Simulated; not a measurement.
# NaBr6YRb2, PBE: a self-consistent calculation at fixed positions

Program: an electronic-structure code (development build), plane waves with its own PAW datasets. The cell is a known structure type with other elements put in, then strained and with its atoms displaced. It was generated, and needn't be a real material.

## Input

Lengths are in Å, energies in eV and positions fractional. Keys for the starting density, mixing and convergence are left out.

```yaml
crystal:
  lattice:
    - [0.025603, 5.881999, 5.985322]
    - [5.636554, 0.001416, 6.00951]
    - [5.460944, 5.730576, 0.177026]
  atoms:
    - { symbol: Na, position: [0.493284, 0.502442, 0.500337] }
    - { symbol: Br, position: [0.759219, 0.253542, 0.242736] }
    - { symbol: Br, position: [0.242367, 0.761234, 0.237925] }
    - { symbol: Br, position: [0.243309, 0.759175, 0.750815] }
    - { symbol: Br, position: [0.753565, 0.239222, 0.756225] }
    - { symbol: Br, position: [0.249579, 0.240868, 0.753503] }
    - { symbol: Br, position: [0.757658, 0.755817, 0.243554] }
    - { symbol: "Y", position: [0.999253, 0.993903, 0.996606] }
    - { symbol: Rb, position: [0.251728, 0.246303, 0.24336] }
    - { symbol: Rb, position: [0.756105, 0.747643, 0.751149] }
kpoints:
  mp_grid: { grid: [3, 3, 3], shift: [0.5, 0.5, 0.0] }
magnetization:
  spin_polarized: false
scf:
  occupations: { method: fermi_dirac }
  lower_state_search: "off"
hamiltonian:
  pseudopotentials: { kind: paw }
  xc: pbe
basis:
  ecutwfc: 420
```

## Result

- Free energy: -28586.8310 eV per cell, -2858.6831 eV per atom (its zero depends on the PAW datasets)
- Energy extrapolated to zero smearing: -28586.8310 eV per cell
- Valence electrons: 80
- k-points at the start of the run: 14
- Spin: not polarised

Electrons near each atom are the smooth valence density's integral over a sphere (radii in Å: Na 1.40, Br 1.40, Y 1.40, Rb 1.40). The spheres may overlap, only waves up to 11 Å⁻¹ are summed, and the values aren't ionic charges.

| Atom | Electrons |
|---|---|
| Na 1 | 8.24 |
| Br 2 | 6.12 |
| Br 3 | 6.11 |
| Br 4 | 6.15 |
| Br 5 | 6.10 |
| Br 6 | 6.09 |
| Br 7 | 6.10 |
| Y 8 | 8.77 |
| Rb 9 | 7.41 |
| Rb 10 | 7.41 |

Long-wave Fourier components of the smooth valence density, as its integral over the cell times exp(-iG·r), in electrons:

| h k l | d, Å | Re | Im |
|---|---|---|---|
| 0 1 0 | 6.713 | 2.46 | 0.41 |
| 1 1 1 | 6.704 | 0.85 | 0.32 |
| 1 0 0 | 6.667 | 2.32 | -0.30 |
| 0 0 1 | 6.438 | 2.42 | 0.22 |
| 1 1 0 | 5.904 | 13.9 | 0.39 |
| 1 0 1 | 5.803 | 13.9 | 0.28 |
| 0 1 1 | 5.532 | 13.7 | 0.50 |
| 2 1 1 | 4.195 | 16.6 | 0.37 |
| 1 2 1 | 4.111 | 16.5 | 1.94 |
| 0 1 -1 | 4.084 | 16.6 | -0.32 |
| 1 -1 0 | 4.059 | 16.5 | -1.01 |
| 1 0 -1 | 3.967 | 16.4 | 0.22 |
| 1 1 2 | 3.951 | 16.3 | 0.77 |
| 2 2 1 | 3.587 | -1.55 | 0.35 |

This state isn't known to be the ground state.
